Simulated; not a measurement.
# Co2Se2, PBE: a self-consistent calculation at fixed positions

Program: an electronic-structure code (development build), plane waves with its own PAW datasets. The cell is a known structure type with other elements put in, at an estimated volume. It was generated, and needn't be a real material.

## Input

Lengths are in Å, energies in eV and positions fractional. Keys for the starting density, mixing and convergence are left out.

```yaml
crystal:
  lattice:
    - [1.870311, 3.239469, 0.0]
    - [-1.870311, 3.239469, 0.0]
    - [0.0, 0.0, 5.019747]
  atoms:
    - { symbol: Co, position: [0.0, 0.0, 0.0] }
    - { symbol: Co, position: [0.0, 0.0, 0.5] }
    - { symbol: Se, position: [0.33333, 0.33334, 0.25] }
    - { symbol: Se, position: [0.66666, 0.66667, 0.75] }
kpoints:
  mp_grid: { grid: [6, 6, 4], shift: [0.0, 0.0, 0.5] }
magnetization:
  spin_polarized: false
scf:
  occupations: { method: gaussian, width: 0.0129 }
  lower_state_search: "off"
hamiltonian:
  pseudopotentials: { kind: paw }
  xc: pbe
basis:
  ecutwfc: 420
```

## Result

- Free energy: -21190.8386 eV per cell, -5297.7096 eV per atom (its zero depends on the PAW datasets)
- Energy extrapolated to zero smearing: -21190.8385 eV per cell
- Valence electrons: 66
- k-points at the start of the run: 14
- Spin: not polarised

Electrons near each atom are the smooth valence density's integral over a sphere (radii in Å: Co 1.39, Se 1.40). The spheres may overlap, only waves up to 11 Å⁻¹ are summed, and the values aren't ionic charges.

| Atom | Electrons |
|---|---|
| Co 1 | 16.85 |
| Co 2 | 16.85 |
| Se 3 | 15.16 |
| Se 4 | 15.16 |

Long-wave Fourier components of the smooth valence density, as its integral over the cell times exp(-iG·r), in electrons:

| h k l | d, Å | Re | Im |
|---|---|---|---|
| 0 1 0 | 3.240 | 14.8 | 0.00 |
| 1 0 0 | 3.240 | 14.8 | 0.00 |
| 1 1 0 | 3.240 | 14.8 | 0.00 |
| 0 1 1 | 2.722 | -17.5 | 0.00 |
| 0 1 -1 | 2.722 | 17.5 | 0.00 |
| 1 0 1 | 2.722 | -17.5 | 0.00 |
| 1 0 -1 | 2.722 | 17.5 | 0.00 |
| 1 1 1 | 2.722 | 17.5 | 0.00 |
| 1 1 -1 | 2.722 | -17.5 | 0.00 |
| 0 0 2 | 2.510 | 3.74 | 0.00 |
| 0 1 2 | 1.984 | 26.7 | 0.00 |
| 0 1 -2 | 1.984 | 26.7 | 0.00 |
| 1 0 2 | 1.984 | 26.7 | 0.00 |
| 1 0 -2 | 1.984 | 26.7 | 0.00 |

This state isn't known to be the ground state.
